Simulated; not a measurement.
# Os2Si2La, PBE: a self-consistent calculation at fixed positions

Program: an electronic-structure code (development build), plane waves with its own PAW datasets. The cell is strained, with displaced atoms. It was generated, and needn't be a real material.

## Input

Lengths are in Å, energies in eV and positions fractional. Keys for the starting density, mixing and convergence are left out.

```yaml
crystal:
  lattice:
    - [-0.021239, 4.262006, -0.004946]
    - [4.284183, -0.021239, -0.005671]
    - [2.138266, 2.126308, -5.134787]
  atoms:
    - { symbol: Os, position: [0.760051, 0.215741, 0.546196] }
    - { symbol: Os, position: [0.20849, 0.711372, 0.495132] }
    - { symbol: Si, position: [0.389664, 0.381146, 0.254575] }
    - { symbol: Si, position: [0.628651, 0.60756, 0.73736] }
    - { symbol: La, position: [0.001026, 0.030037, 0.026249] }
kpoints:
  mp_grid: { grid: [5, 5, 4], shift: [0.0, 0.5, 0.0] }
magnetization:
  spin_polarized: false
scf:
  occupations: { method: fermi_dirac }
  lower_state_search: "off"
hamiltonian:
  pseudopotentials: { kind: paw }
  xc: pbe
basis:
  ecutwfc: 420
```

## Result

- Free energy: -30293.0563 eV per cell, -6058.6113 eV per atom (its zero depends on the PAW datasets)
- Energy extrapolated to zero smearing: -30293.0064 eV per cell
- Valence electrons: 51
- k-points at the start of the run: 51
- Spin: not polarised

Electrons near each atom are the smooth valence density's integral over a sphere (radii in Å: Os 1.40, Si 1.40, La 1.40). The spheres may overlap, only waves up to 11 Å⁻¹ are summed, and the values aren't ionic charges.

| Atom | Electrons |
|---|---|
| Os 1 | 14.99 |
| Os 2 | 15.03 |
| Si 3 | 3.70 |
| Si 4 | 4.04 |
| La 5 | 8.25 |

Long-wave Fourier components of the smooth valence density, as its integral over the cell times exp(-iG·r), in electrons:

| h k l | d, Å | Re | Im |
|---|---|---|---|
| 0 0 1 | 5.130 | -18.5 | 2.12 |
| 0 1 1 | 3.957 | 7.20 | -1.83 |
| 0 1 0 | 3.949 | 2.59 | -1.30 |
| 1 0 1 | 3.939 | -3.96 | -0.72 |
| 1 0 0 | 3.933 | 6.72 | 0.49 |
| 1 -1 0 | 3.037 | -11.9 | 2.90 |
| 1 1 1 | 3.006 | -11.0 | -4.86 |
| 0 1 2 | 2.676 | -1.28 | -1.34 |
| 1 0 2 | 2.670 | 11.5 | -2.25 |
| 0 1 -1 | 2.669 | 2.05 | -0.89 |
| 1 0 -1 | 2.664 | 4.15 | 0.40 |
| 1 -1 -1 | 2.613 | 18.1 | 1.03 |
| 1 -1 1 | 2.613 | 17.3 | -3.74 |
| 1 1 2 | 2.598 | 15.7 | -0.54 |

This state isn't known to be the ground state.
